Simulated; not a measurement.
# AgTiSe2, a composed functional: a self-consistent calculation at fixed positions

Program: an electronic-structure code (development build), plane waves with its own PAW datasets. The cell is a known structure type with other elements put in, at an estimated volume. It was generated, and needn't be a real material.

## Input

Lengths are in Å, energies in eV and positions fractional. Keys for the starting density, mixing and convergence are left out.

```yaml
crystal:
  lattice:
    - [1.87027, 3.239402, 0.0]
    - [-1.87027, 3.239402, 0.0]
    - [-1.87027, 1.079797, 7.10437]
  atoms:
    - { symbol: Ag, position: [0.1518, 0.6964, 0.4554] }
    - { symbol: Ti, position: [0.0, 0.0, 0.0] }
    - { symbol: Se, position: [0.2694, 0.4612, 0.8082] }
    - { symbol: Se, position: [0.7335, 0.533, 0.2005] }
kpoints:
  mp_grid: { grid: [6, 6, 3], shift: [0.0, 0.5, 0.5] }
magnetization:
  spin_polarized: false
scf:
  occupations: { method: fermi_dirac, width: 0.0876 }
  lower_state_search: "off"
hamiltonian:
  pseudopotentials: { kind: paw }
  xc:
    exchange: { pbe: { weight: 1.0, kappa: 0.732, mu: 0.1602 } }
    correlation: { pbe: { weight: 1.0, beta: 0.0875 } }
basis:
  ecutwfc: 420
```

## Result

- Free energy: -20881.8070 eV per cell, -5220.4517 eV per atom (its zero depends on the PAW datasets)
- Energy extrapolated to zero smearing: -20881.7706 eV per cell
- Valence electrons: 63
- k-points at the start of the run: 33
- Spin: not polarised

Electrons near each atom are the smooth valence density's integral over a sphere (radii in Å: Ag 1.40, Ti 1.40, Se 1.40). The spheres may overlap, only waves up to 11 Å⁻¹ are summed, and the values aren't ionic charges.

| Atom | Electrons |
|---|---|
| Ag 1 | 17.95 |
| Ti 2 | 10.94 |
| Se 3 | 15.20 |
| Se 4 | 15.16 |

Long-wave Fourier components of the smooth valence density, as its integral over the cell times exp(-iG·r), in electrons:

| h k l | d, Å | Re | Im |
|---|---|---|---|
| 0 0 1 | 7.104 | 3.73 | -5.07 |
| 0 0 2 | 3.552 | 1.35 | 8.47 |
| 0 1 1 | 3.203 | 12.7 | -10.7 |
| 1 0 0 | 3.203 | 12.7 | -10.7 |
| 1 1 0 | 3.203 | 12.7 | 10.7 |
| 0 1 0 | 3.099 | -18.5 | 11.8 |
| 1 0 -1 | 3.099 | -18.5 | 11.8 |
| 1 1 1 | 3.099 | -18.5 | -11.8 |
| 0 1 2 | 2.768 | 16.0 | 6.73 |
| 1 0 1 | 2.768 | 16.0 | 6.73 |
| 1 1 -1 | 2.768 | 16.0 | -6.73 |
| 0 1 -1 | 2.579 | -3.46 | -11.6 |
| 1 0 -2 | 2.579 | -3.45 | -11.6 |
| 1 1 2 | 2.579 | -3.45 | 11.6 |

This state isn't known to be the ground state.
